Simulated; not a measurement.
# S8Lu4Cd2, PBE: a self-consistent calculation at fixed positions

Program: an electronic-structure code (development build), plane waves with its own PAW datasets. The cell is strained, with displaced atoms. It was generated, and needn't be a real material.

## Input

Lengths are in Å, energies in eV and positions fractional. Keys for the starting density, mixing and convergence are left out.

```yaml
crystal:
  lattice:
    - [-0.00862, 5.416828, 5.354894]
    - [5.161794, 0.057555, 5.288719]
    - [5.139765, 5.328624, 0.079584]
  atoms:
    - { symbol: S, position: [0.385923, 0.38513, 0.370993] }
    - { symbol: S, position: [0.373891, 0.867157, 0.8846] }
    - { symbol: S, position: [0.373085, 0.36938, 0.865207] }
    - { symbol: S, position: [0.893218, 0.367197, 0.869831] }
    - { symbol: S, position: [0.872698, 0.374923, 0.370354] }
    - { symbol: S, position: [0.882047, 0.867342, 0.868596] }
    - { symbol: S, position: [0.366049, 0.874321, 0.377635] }
    - { symbol: S, position: [0.866394, 0.872188, 0.380948] }
    - { symbol: Lu, position: [0.640434, 0.617999, 0.627189] }
    - { symbol: Lu, position: [0.1126, 0.615901, 0.639492] }
    - { symbol: Lu, position: [0.626593, 0.612125, 0.127621] }
    - { symbol: Lu, position: [0.625064, 0.132695, 0.629754] }
    - { symbol: Cd, position: [0.004446, 0.007291, 0.000865] }
    - { symbol: Cd, position: [0.262539, 0.233094, 0.251925] }
kpoints:
  mp_grid: { grid: [3, 3, 3], shift: [0.0, 0.5, 0.0] }
magnetization:
  spin_polarized: false
scf:
  occupations: { method: fermi_dirac }
  lower_state_search: "off"
hamiltonian:
  pseudopotentials: { kind: paw }
  xc: pbe
basis:
  ecutwfc: 420
```

## Result

- Free energy: -82674.3087 eV per cell, -5905.3078 eV per atom (its zero depends on the PAW datasets)
- Energy extrapolated to zero smearing: -82674.3082 eV per cell
- Valence electrons: 188
- k-points at the start of the run: 14
- Spin: not polarised

Electrons near each atom are the smooth valence density's integral over a sphere (radii in Å: S 1.32, Lu 1.40, Cd 1.40). The spheres may overlap, only waves up to 11 Å⁻¹ are summed, and the values aren't ionic charges.

| Atom | Electrons |
|---|---|
| S 1 | 5.59 |
| S 2 | 5.59 |
| S 3 | 5.63 |
| S 4 | 5.75 |
| S 5 | 5.58 |
| S 6 | 5.56 |
| S 7 | 5.64 |
| S 8 | 5.62 |
| Lu 9 | 22.98 |
| Lu 10 | 23.11 |
| Lu 11 | 23.06 |
| Lu 12 | 23.06 |
| Cd 13 | 19.31 |
| Cd 14 | 19.20 |

Long-wave Fourier components of the smooth valence density, as its integral over the cell times exp(-iG·r), in electrons:

| h k l | d, Å | Re | Im |
|---|---|---|---|
| 1 0 0 | 6.133 | -11.9 | 15.8 |
| 1 1 1 | 6.119 | -13.9 | -17.7 |
| 0 1 0 | 6.034 | -15.7 | 9.68 |
| 0 0 1 | 6.000 | -12.3 | 15.6 |
| 1 0 1 | 5.342 | -1.32 | 1.14 |
| 1 1 0 | 5.280 | -1.16 | -1.88 |
| 0 1 1 | 5.155 | 0.62 | -2.52 |
| 2 1 1 | 3.808 | 30.7 | -1.45 |
| 1 -1 0 | 3.721 | 29.7 | -8.10 |
| 0 1 -1 | 3.705 | 29.8 | 3.37 |
| 1 1 2 | 3.699 | 30.1 | -3.88 |
| 1 2 1 | 3.694 | 29.8 | 8.44 |
| 1 0 -1 | 3.684 | 30.1 | -6.99 |
| 2 0 1 | 3.236 | 43.9 | 37.0 |

This state isn't known to be the ground state.
